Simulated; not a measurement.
# CaCN2, r2SCAN: a self-consistent calculation at fixed positions

Program: an electronic-structure code (development build), plane waves with its own PAW datasets. The cell is strained, with displaced atoms. It was generated, and needn't be a real material.

## Input

Lengths are in Å, energies in eV and positions fractional. Keys for the starting density, mixing and convergence are left out.

```yaml
crystal:
  lattice:
    - [1.432164, -3.593524, -0.018525]
    - [-0.088099, 2.0353, -3.25248]
    - [3.480011, 3.501659, 0.099861]
  atoms:
    - { symbol: Ca, position: [0.017936, 0.010924, 0.001298] }
    - { symbol: C, position: [0.509634, 0.487515, 0.510126] }
    - { symbol: "N", position: [0.369173, 0.625926, 0.101613] }
    - { symbol: "N", position: [0.656855, 0.394322, 0.901793] }
kpoints:
  mp_grid: { grid: [6, 6, 4], shift: [0.5, 0.5, 0.5] }
magnetization:
  spin_polarized: false
scf:
  occupations: { method: fermi_dirac }
  lower_state_search: "off"
hamiltonian:
  pseudopotentials: { kind: paw }
  xc: r2scan
basis:
  ecutwfc: 500
```

## Result

- Free energy: -2836.3876 eV per cell, -709.0969 eV per atom (its zero depends on the PAW datasets)
- Energy extrapolated to zero smearing: -2836.3768 eV per cell
- Valence electrons: 24
- k-points at the start of the run: 72
- Spin: not polarised

Electrons near each atom are the smooth valence density's integral over a sphere (radii in Å: Ca 1.40, C 1.06, N 1.02). The spheres may overlap, only waves up to 11 Å⁻¹ are summed, and the values aren't ionic charges.

| Atom | Electrons |
|---|---|
| Ca 1 | 8.91 |
| C 2 | 3.24 |
| N 3 | 4.58 |
| N 4 | 4.61 |

Long-wave Fourier components of the smooth valence density, as the integral over the cell of the density times exp(-iG·r), in electrons:

| h k l | d, Å | Re | Im |
|---|---|---|---|
| 0 0 1 | 4.454 | 11.3 | 0.04 |
| 0 1 0 | 3.274 | -1.65 | -0.27 |
| 1 0 0 | 3.223 | -0.75 | -0.18 |
| 1 -1 -1 | 3.215 | -0.84 | 0.00 |
| 1 0 -1 | 3.046 | 7.62 | -0.58 |
| 1 -1 0 | 3.012 | 7.40 | -0.53 |
| 0 1 1 | 2.902 | 6.19 | -0.29 |
| 0 1 -1 | 2.435 | 0.89 | 0.24 |
| 1 -1 -2 | 2.331 | 0.94 | -0.17 |
| 1 0 1 | 2.321 | 0.94 | -0.26 |
| 0 0 2 | 2.227 | 7.11 | -0.30 |
| 1 0 -2 | 2.132 | 5.33 | -0.64 |
| 1 -1 1 | 2.111 | 5.20 | -0.01 |
| 0 1 2 | 2.021 | 4.26 | -0.41 |

This state isn't known to be the ground state.
